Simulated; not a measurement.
# Cu4H4, r2SCAN: a self-consistent calculation at fixed positions

Program: an electronic-structure code (development build), plane waves with its own PAW datasets. The cell is strained, with displaced atoms. It was generated, and needn't be a real material.

## Input

Lengths are in Å, energies in eV and positions fractional. Keys for the starting density, mixing and convergence are left out.

```yaml
crystal:
  lattice:
    - [4.27502, 2.454341, 0.000777]
    - [-1.424125, 2.452813, -0.001202]
    - [1.427026, 2.452275, 4.691577]
  atoms:
    - { symbol: Cu, position: [0.164983, 0.464124, 0.018983] }
    - { symbol: Cu, position: [0.67603, 0.980719, 0.980321] }
    - { symbol: Cu, position: [0.087157, 0.78007, 0.503532] }
    - { symbol: Cu, position: [0.606078, 0.23984, 0.500953] }
    - { symbol: H, position: [0.50853, 0.832767, 0.36362] }
    - { symbol: H, position: [0.96918, 0.310701, 0.388824] }
    - { symbol: H, position: [0.418414, 0.099213, 0.882434] }
    - { symbol: H, position: [0.902836, 0.545607, 0.893266] }
kpoints:
  mp_grid: { grid: [4, 7, 4], shift: [0.0, 0.5, 0.5] }
magnetization:
  spin_polarized: false
scf:
  occupations: { method: fermi_dirac }
  lower_state_search: "off"
hamiltonian:
  pseudopotentials: { kind: paw }
  xc: r2scan
basis:
  ecutwfc: 500
```

## Result

- Free energy: -26587.5562 eV per cell, -3323.4445 eV per atom (its zero depends on the PAW datasets)
- Energy extrapolated to zero smearing: -26587.5553 eV per cell
- Valence electrons: 80
- k-points at the start of the run: 56
- Spin: not polarised

Electrons near each atom are the smooth valence density's integral over a sphere (radii in Å: Cu 1.40, H 0.66). The spheres may overlap, only waves up to 11 Å⁻¹ are summed, and the values aren't ionic charges.

| Atom | Electrons |
|---|---|
| Cu 1 | 18.63 |
| Cu 2 | 18.74 |
| Cu 3 | 18.59 |
| Cu 4 | 18.70 |
| H 5 | 0.71 |
| H 6 | 0.76 |
| H 7 | 0.75 |
| H 8 | 0.74 |

Long-wave Fourier components of the smooth valence density, as the integral over the cell of the density times exp(-iG·r), in electrons:

| h k l | d, Å | Re | Im |
|---|---|---|---|
| 0 0 1 | 4.692 | -0.16 | 0.46 |
| 1 0 1 | 4.364 | -3.49 | -2.82 |
| 1 0 0 | 4.363 | 2.08 | 2.45 |
| 0 1 0 | 2.716 | 3.76 | -1.89 |
| 0 1 1 | 2.714 | -4.03 | 2.01 |
| 1 0 2 | 2.641 | -4.20 | -1.78 |
| 1 0 -1 | 2.641 | 2.57 | 0.40 |
| 2 0 1 | 2.465 | -23.9 | 2.71 |
| 1 -1 0 | 2.463 | -23.0 | 2.83 |
| 1 1 1 | 2.453 | -34.2 | 0.41 |
| 0 0 2 | 2.346 | 50.5 | 1.57 |
| 2 0 2 | 2.182 | -6.01 | -41.6 |
| 1 -1 1 | 2.182 | 6.05 | 41.9 |
| 2 0 0 | 2.182 | -3.29 | -42.0 |

This state isn't known to be the ground state.
